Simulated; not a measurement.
# Y4F4S4, a composed functional: a self-consistent calculation at fixed positions

Program: an electronic-structure code (development build), plane waves with its own PAW datasets. The cell is strained, with displaced atoms. It was generated, and needn't be a real material.

## Input

Lengths are in Å, energies in eV and positions fractional. Keys for the starting density, mixing and convergence are left out.

```yaml
crystal:
  lattice:
    - [4.019982, -0.040136, 0.002473]
    - [-2.04475, 3.51363, 0.048889]
    - [0.010178, 0.23816, 17.133363]
  atoms:
    - { symbol: "Y", position: [0.35383, 0.676573, 0.251707] }
    - { symbol: "Y", position: [0.661332, 0.35108, 0.755007] }
    - { symbol: F, position: [0.352959, 0.678384, 0.749172] }
    - { symbol: F, position: [0.616676, 0.313539, 0.244259] }
    - { symbol: S, position: [0.332814, 0.703739, 0.090365] }
    - { symbol: S, position: [0.670671, 0.378285, 0.59014] }
    - { symbol: S, position: [0.331212, 0.689184, 0.416516] }
    - { symbol: S, position: [0.628179, 0.335561, 0.924416] }
    - { symbol: F, position: [0.980375, 0.983974, 0.256002] }
    - { symbol: F, position: [0.015925, 0.971428, 0.745003] }
    - { symbol: "Y", position: [0.987772, 0.03674, 0.006032] }
    - { symbol: "Y", position: [0.970824, 0.976373, 0.50383] }
kpoints:
  mp_grid: { grid: [5, 5, 1], shift: [0.0, 0.0, 0.5] }
magnetization:
  spin_polarized: false
scf:
  occupations: { method: fermi_dirac }
  lower_state_search: "off"
hamiltonian:
  pseudopotentials: { kind: paw }
  xc: { exchange: slater, correlation: pbe }
basis:
  ecutwfc: 420
```

## Result

- Free energy: -21379.4220 eV per cell, -1781.6185 eV per atom (its zero depends on the PAW datasets)
- Energy extrapolated to zero smearing: -21379.4219 eV per cell
- Valence electrons: 96
- k-points at the start of the run: 13
- Spin: not polarised

Electrons near each atom are the smooth valence density's integral over a sphere (radii in Å: Y 1.40, F 0.96, S 1.32). The spheres may overlap, only waves up to 11 Å⁻¹ are summed, and the values aren't ionic charges.

| Atom | Electrons |
|---|---|
| Y 1 | 8.87 |
| Y 2 | 8.84 |
| F 3 | 6.70 |
| F 4 | 6.70 |
| S 5 | 5.33 |
| S 6 | 5.32 |
| S 7 | 5.30 |
| S 8 | 5.33 |
| F 9 | 6.70 |
| F 10 | 6.71 |
| Y 11 | 8.88 |
| Y 12 | 8.86 |

Long-wave Fourier components of the smooth valence density, as its integral over the cell times exp(-iG·r), in electrons:

| h k l | d, Å | Re | Im |
|---|---|---|---|
| 0 0 1 | 17.128 | 0.07 | -0.42 |
| 0 0 2 | 8.564 | -16.5 | -1.62 |
| 0 0 3 | 5.709 | 0.94 | -0.41 |
| 0 0 4 | 4.282 | 44.5 | -0.92 |
| 1 -1 0 | 3.514 | 7.74 | -1.40 |
| 0 1 0 | 3.492 | 6.09 | 2.74 |
| 1 0 0 | 3.454 | 1.71 | 0.81 |
| 1 -1 -1 | 3.451 | -8.65 | 0.09 |
| 0 1 1 | 3.441 | 4.76 | -5.57 |
| 1 -1 1 | 3.434 | 6.67 | 1.62 |
| 0 0 5 | 3.426 | -0.07 | 0.30 |
| 0 1 -1 | 3.403 | -4.34 | -1.10 |
| 1 0 1 | 3.396 | -6.48 | 0.50 |
| 1 0 -1 | 3.376 | 3.99 | -1.56 |

This state isn't known to be the ground state.
